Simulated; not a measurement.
# AgCd2Au, HSE06: a self-consistent calculation at fixed positions

Program: an electronic-structure code (development build), plane waves with its own PAW datasets. The cell matches entry 2310024 of the Crystallography Open Database, at 0.995 times its volume per atom.

## Input

Lengths are in Å, energies in eV and positions fractional. Keys for the starting density, mixing and convergence are left out.

```yaml
crystal:
  lattice:
    - [0.0, 3.317587, 3.317587]
    - [3.317587, 0.0, 3.317587]
    - [3.317587, 3.317587, 0.0]
  atoms:
    - { symbol: Ag, position: [0.0, 0.0, 0.0] }
    - { symbol: Cd, position: [0.25, 0.25, 0.25] }
    - { symbol: Cd, position: [0.75, 0.75, 0.75] }
    - { symbol: Au, position: [0.5, 0.5, 0.5] }
kpoints:
  mp_grid: { grid: [3, 3, 3], shift: [0, 0, 0] }
magnetization:
  spin_polarized: false
scf:
  occupations: { method: fermi_dirac }
hamiltonian:
  pseudopotentials: { kind: paw }
  xc: hse06
basis:
  ecutwfc: 420
```

## Result

The hybrid ran on the mesh above. Its free energy and density were then corrected to a 5×5×5 mesh, by adding the change that a PBE run showed between the two meshes.

- Free energy: -37263.0259 eV per cell, -9315.7565 eV per atom (its zero depends on the PAW datasets)
- Valence electrons: 78
- k-points at the start of the run: 4
- Spin: not polarised

Electrons near each atom are the smooth valence density's integral over a sphere (radii in Å: Ag 1.40, Cd 1.40, Au 1.40). The spheres may overlap, only waves up to 11 Å⁻¹ are summed, and the values aren't ionic charges.

| Atom | Electrons |
|---|---|
| Ag 1 | 18.11 |
| Cd 2 | 18.81 |
| Cd 3 | 18.81 |
| Au 4 | 17.90 |

Long-wave Fourier components of the smooth valence density, as the integral over the cell of the density times exp(-iG·r), in electrons:

| h k l | d, Å | Re | Im |
|---|---|---|---|
| 0 0 1 | 3.831 | 0.62 | 0.00 |
| 0 1 0 | 3.831 | 0.62 | 0.00 |
| 1 0 0 | 3.831 | 0.62 | 0.00 |
| 1 1 1 | 3.831 | 0.62 | 0.00 |
| 0 1 1 | 3.318 | -2.39 | 0.00 |
| 1 0 1 | 3.318 | -2.39 | 0.00 |
| 1 1 0 | 3.318 | -2.39 | 0.00 |
| 0 1 -1 | 2.346 | 41.1 | 0.00 |
| 1 0 -1 | 2.346 | 41.1 | 0.00 |
| 1 1 2 | 2.346 | 41.1 | 0.00 |
| 1 2 1 | 2.346 | 41.1 | 0.00 |
| 1 -1 0 | 2.346 | 41.1 | 0.00 |
| 2 1 1 | 2.346 | 41.1 | 0.00 |
| 0 1 2 | 2.001 | 1.35 | 0.00 |

This state isn't known to be the ground state.
